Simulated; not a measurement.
# Sc2Cl8, HSE06: a self-consistent calculation at fixed positions

Program: an electronic-structure code (development build), plane waves with its own PAW datasets. The cell is a known structure type with other elements put in, at an estimated volume. It was generated, and needn't be a real material.

## Input

Lengths are in Å, energies in eV and positions fractional. Keys for the starting density, mixing and convergence are left out.

```yaml
crystal:
  lattice:
    - [0.0, 5.154959, 0.0]
    - [2.564436, -2.577479, 5.176737]
    - [7.576183, 2.577479, -5.176737]
  atoms:
    - { symbol: Sc, position: [0.25755, 0.75, 0.75] }
    - { symbol: Sc, position: [0.74245, 0.25, 0.25] }
    - { symbol: Cl, position: [0.8758, 0.4295, 0.6879] }
    - { symbol: Cl, position: [0.1342, 0.0705, 0.8121] }
    - { symbol: Cl, position: [0.1242, 0.5705, 0.3121] }
    - { symbol: Cl, position: [0.8658, 0.9295, 0.1879] }
    - { symbol: Cl, position: [0.38, 0.6854, 0.9438] }
    - { symbol: Cl, position: [0.6384, 0.8146, 0.5562] }
    - { symbol: Cl, position: [0.62, 0.3146, 0.0562] }
    - { symbol: Cl, position: [0.3616, 0.1854, 0.4438] }
kpoints:
  mp_grid: { grid: [3, 2, 1], shift: [0, 0, 0] }
magnetization:
  spin_polarized: false
scf:
  occupations: { method: fermi_dirac, width: 0.1074 }
hamiltonian:
  pseudopotentials: { kind: paw }
  xc: hse06
basis:
  ecutwfc: 420
```

## Result

The hybrid ran on the mesh above. Its free energy and density were then corrected to a 4×3×2 mesh, by adding the change that a PBE run showed between the two meshes.

- Free energy: -12925.7243 eV per cell, -1292.5724 eV per atom (its zero depends on the PAW datasets)
- Valence electrons: 78
- k-points at the start of the run: 4
- Spin: not polarised

Electrons near each atom are the smooth valence density's integral over a sphere (radii in Å: Sc 1.40, Cl 1.28). The spheres may overlap, only waves up to 11 Å⁻¹ are summed, and the values aren't ionic charges.

| Atom | Electrons |
|---|---|
| Sc 1 | 9.93 |
| Sc 2 | 9.93 |
| Cl 3 | 6.19 |
| Cl 4 | 6.19 |
| Cl 5 | 6.19 |
| Cl 6 | 6.19 |
| Cl 7 | 6.19 |
| Cl 8 | 6.19 |
| Cl 9 | 6.19 |
| Cl 10 | 6.19 |

Long-wave Fourier components of the smooth valence density, as its integral over the cell times exp(-iG·r), in electrons:

| h k l | d, Å | Re | Im |
|---|---|---|---|
| 0 1 -1 | 5.177 | 14.9 | 0.00 |
| 1 0 0 | 4.615 | -0.76 | 0.00 |
| 1 -1 1 | 4.615 | -0.77 | 0.00 |
| 0 1 1 | 4.564 | -15.2 | 0.00 |
| 0 0 2 | 4.543 | -15.2 | 0.00 |
| 1 0 1 | 4.489 | 15.3 | 0.00 |
| 1 -1 0 | 4.489 | -15.3 | 0.00 |
| 1 0 -1 | 3.821 | -15.7 | 0.00 |
| 1 -1 2 | 3.821 | 15.7 | 0.00 |
| 1 0 2 | 3.615 | 0.13 | 0.00 |
| 1 -1 -1 | 3.615 | 0.13 | 0.00 |
| 1 -2 1 | 3.080 | -12.0 | 0.00 |
| 1 1 0 | 3.080 | 12.0 | 0.00 |
| 1 1 1 | 2.969 | 28.2 | 0.00 |

This state isn't known to be the ground state.
